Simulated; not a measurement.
# K2PdCl3, a composed functional: a self-consistent calculation at fixed positions

Program: an electronic-structure code (development build), plane waves with its own PAW datasets. The cell is a crystal's, with a point defect. It was generated, and needn't be a real material.

## Input

Lengths are in Å, energies in eV and positions fractional. Keys for the starting density, mixing and convergence are left out.

```yaml
crystal:
  lattice:
    - [6.819469, 0.008003, -0.002046]
    - [0.008003, 6.82201, -0.011299]
    - [-0.001191, -0.006581, 3.969583]
  atoms:
    - { symbol: K, position: [0.989826, 0.502677, 0.532667] }
    - { symbol: K, position: [0.472616, 0.978782, 0.477441] }
    - { symbol: Pd, position: [0.997652, 0.978091, 0.967991] }
    - { symbol: Cl, position: [0.237659, 0.203336, 0.976595] }
    - { symbol: Cl, position: [0.777482, 0.234104, 0.945735] }
    - { symbol: Cl, position: [0.739061, 0.767323, 0.027767] }
kpoints:
  mp_grid: { grid: [3, 3, 5], shift: [0.0, 0.5, 0.0] }
magnetization:
  spin_polarized: false
scf:
  occupations: { method: fermi_dirac, width: 0.0181 }
  lower_state_search: "off"
hamiltonian:
  pseudopotentials: { kind: paw }
  xc: { exchange: { rpbe: 0.8, b88: 0.2 }, correlation: pbe }
basis:
  ecutwfc: 420
```

## Result

- Free energy: -13323.2301 eV per cell, -2220.5383 eV per atom (its zero depends on the PAW datasets)
- Energy extrapolated to zero smearing: -13323.2263 eV per cell
- Valence electrons: 57
- k-points at the start of the run: 23
- Spin: not polarised

Electrons near each atom are the smooth valence density's integral over a sphere (radii in Å: K 1.40, Pd 1.40, Cl 1.28). The spheres may overlap, only waves up to 11 Å⁻¹ are summed, and the values aren't ionic charges.

| Atom | Electrons |
|---|---|
| K 1 | 7.84 |
| K 2 | 7.86 |
| Pd 3 | 17.42 |
| Cl 4 | 6.34 |
| Cl 5 | 6.29 |
| Cl 6 | 6.32 |

Long-wave Fourier components of the smooth valence density, as its integral over the cell times exp(-iG·r), in electrons:

| h k l | d, Å | Re | Im |
|---|---|---|---|
| 0 1 0 | 6.822 | 19.3 | -2.66 |
| 1 0 0 | 6.819 | 17.6 | 5.66 |
| 1 1 0 | 4.829 | -3.68 | -2.30 |
| 1 -1 0 | 4.817 | 6.77 | -1.52 |
| 0 0 1 | 3.970 | 15.3 | 4.63 |
| 0 1 -1 | 3.436 | 11.9 | -3.72 |
| 1 0 -1 | 3.432 | 13.4 | -0.17 |
| 1 0 1 | 3.430 | 12.8 | 9.45 |
| 0 1 1 | 3.426 | 16.7 | -2.09 |
| 0 2 0 | 3.411 | 11.7 | 2.62 |
| 2 0 0 | 3.410 | 11.5 | 3.13 |
| 1 1 -1 | 3.071 | 18.1 | -1.22 |
| 1 -1 1 | 3.066 | 25.6 | 0.68 |
| 1 1 1 | 3.062 | 17.6 | 5.41 |

This state isn't known to be the ground state.
